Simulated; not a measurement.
# SInF5, PBE: a self-consistent calculation at fixed positions

Program: an electronic-structure code (development build), plane waves with its own PAW datasets. The cell is a known structure type with other elements put in, at an estimated volume. It was generated, and needn't be a real material.

## Input

Lengths are in Å, energies in eV and positions fractional. Keys for the starting density, mixing and convergence are left out.

```yaml
crystal:
  lattice:
    - [0.0, 0.0, 3.804826]
    - [3.902551, -3.287744, 1.902413]
    - [3.902551, 3.287744, -1.902413]
  atoms:
    - { symbol: S, position: [0.0, 0.0, 0.0] }
    - { symbol: In, position: [0.0, 0.5, 0.5] }
    - { symbol: F, position: [0.0, 0.74, 0.74] }
    - { symbol: F, position: [0.0, 0.26, 0.26] }
    - { symbol: F, position: [0.5, 0.5, 0.5] }
    - { symbol: F, position: [0.71, 0.79, 0.21] }
    - { symbol: F, position: [0.29, 0.21, 0.79] }
kpoints:
  mp_grid: { grid: [6, 4, 4], shift: [0.0, 0.0, 0.0] }
magnetization:
  spin_polarized: false
scf:
  occupations: { method: gaussian, width: 0.1881 }
  lower_state_search: "off"
hamiltonian:
  pseudopotentials: { kind: paw }
  xc: pbe
basis:
  ecutwfc: 420
```

## Result

- Free energy: -10535.7638 eV per cell, -1505.1091 eV per atom (its zero depends on the PAW datasets)
- Energy extrapolated to zero smearing: -10535.7139 eV per cell
- Valence electrons: 54
- k-points at the start of the run: 34
- Spin: not polarised

Electrons near each atom are the smooth valence density's integral over a sphere (radii in Å: S 1.32, In 1.40, F 0.96). The spheres may overlap, only waves up to 11 Å⁻¹ are summed, and the values aren't ionic charges.

| Atom | Electrons |
|---|---|
| S 1 | 4.75 |
| In 2 | 12.98 |
| F 3 | 6.75 |
| F 4 | 6.75 |
| F 5 | 6.87 |
| F 6 | 6.71 |
| F 7 | 6.71 |

Long-wave Fourier components of the smooth valence density, as its integral over the cell times exp(-iG·r), in electrons:

| h k l | d, Å | Re | Im |
|---|---|---|---|
| 0 0 1 | 5.029 | -10.1 | 0.00 |
| 0 1 0 | 5.029 | -10.1 | 0.00 |
| 0 1 1 | 3.903 | 18.6 | 0.00 |
| 1 0 -1 | 3.420 | -11.9 | 0.00 |
| 1 1 0 | 3.420 | -11.9 | 0.00 |
| 1 0 0 | 3.293 | 13.5 | 0.00 |
| 1 1 -1 | 3.293 | 13.5 | 0.00 |
| 0 1 -1 | 3.288 | 17.7 | 0.00 |
| 1 0 -2 | 2.517 | -8.92 | 0.00 |
| 1 1 1 | 2.517 | -8.92 | 0.00 |
| 1 2 0 | 2.517 | -8.92 | 0.00 |
| 1 -1 -1 | 2.517 | -8.92 | 0.00 |
| 0 0 2 | 2.514 | -5.33 | 0.00 |
| 0 2 0 | 2.514 | -5.33 | 0.00 |

This state isn't known to be the ground state.
